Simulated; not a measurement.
# Fe7Ge4Sm3, r2SCAN: a self-consistent calculation at fixed positions

Program: an electronic-structure code (development build), plane waves with its own PAW datasets. The cell is a known structure type with other elements put in, at an estimated volume. It was generated, and needn't be a real material.

## Input

Lengths are in Å, energies in eV and positions fractional. Keys for the starting density, mixing and convergence are left out.

```yaml
crystal:
  lattice:
    - [0.0, 3.964663, 0.0]
    - [7.609535, -1.982331, 0.0]
    - [-1.613175, 1.982331, -7.468641]
  atoms:
    - { symbol: Fe, position: [0.01438, 0.70719, 0.67843] }
    - { symbol: Fe, position: [0.98562, 0.29281, 0.32157] }
    - { symbol: Ge, position: [0.17082, 0.31664, 0.975] }
    - { symbol: Ge, position: [0.82918, 0.68336, 0.025] }
    - { symbol: Fe, position: [0.37646, 0.59916, 0.84624] }
    - { symbol: Fe, position: [0.62354, 0.40084, 0.15376] }
    - { symbol: Sm, position: [0.17458, 0.66246, 0.3133] }
    - { symbol: Sm, position: [0.82542, 0.33754, 0.6867] }
    - { symbol: Fe, position: [0.5, 0.5, 0.5] }
    - { symbol: Sm, position: [0.5, 0.0, 0.0] }
    - { symbol: Ge, position: [0.36204, 0.13328, 0.4092] }
    - { symbol: Ge, position: [0.63796, 0.86672, 0.5908] }
    - { symbol: Fe, position: [0.16957, 0.06637, 0.72723] }
    - { symbol: Fe, position: [0.83043, 0.93363, 0.27277] }
kpoints:
  mp_grid: { grid: [5, 3, 3], shift: [0.0, 0.5, 0.5] }
magnetization:
  spin_polarized: false
scf:
  occupations: { method: fermi_dirac, width: 0.0222 }
  lower_state_search: standard
hamiltonian:
  pseudopotentials: { kind: paw }
  xc: r2scan
basis:
  ecutwfc: 500
```

## Result

- Free energy: -73367.9512 eV per cell, -5240.5679 eV per atom (its zero depends on the PAW datasets)
- Energy extrapolated to zero smearing: -73367.9223 eV per cell
- Valence electrons: 216
- k-points at the start of the run: 23
- Spin: not polarised

Electrons near each atom are the smooth valence density's integral over a sphere (radii in Å: Fe 1.40, Ge 1.40, Sm 1.40). The spheres may overlap, only waves up to 11 Å⁻¹ are summed, and the values aren't ionic charges.

| Atom | Electrons |
|---|---|
| Fe 1 | 15.83 |
| Fe 2 | 15.83 |
| Ge 3 | 13.29 |
| Ge 4 | 13.29 |
| Fe 5 | 15.88 |
| Fe 6 | 15.88 |
| Sm 7 | 13.89 |
| Sm 8 | 13.89 |
| Fe 9 | 15.73 |
| Sm 10 | 13.78 |
| Ge 11 | 13.15 |
| Ge 12 | 13.15 |
| Fe 13 | 15.80 |
| Fe 14 | 15.80 |

Long-wave Fourier components of the smooth valence density, as its integral over the cell times exp(-iG·r), in electrons:

| h k l | d, Å | Re | Im |
|---|---|---|---|
| 0 0 1 | 7.469 | -8.35 | 0.00 |
| 0 1 0 | 7.438 | -13.8 | 0.00 |
| 0 1 -1 | 5.934 | 8.37 | 0.00 |
| 0 1 1 | 4.789 | -18.4 | 0.00 |
| 1 0 0 | 3.760 | 2.31 | 0.00 |
| 1 -1 1 | 3.760 | 2.31 | 0.00 |
| 0 0 2 | 3.734 | -11.3 | 0.00 |
| 0 2 0 | 3.719 | 0.32 | 0.00 |
| 1 -1 0 | 3.663 | 13.4 | 0.00 |
| 1 0 1 | 3.663 | 13.4 | 0.00 |
| 0 1 -2 | 3.662 | -18.5 | 0.00 |
| 0 2 -1 | 3.651 | -18.7 | 0.00 |
| 1 0 -1 | 3.119 | -17.3 | 0.00 |
| 1 -1 2 | 3.119 | -17.4 | 0.00 |

This state isn't known to be the ground state.
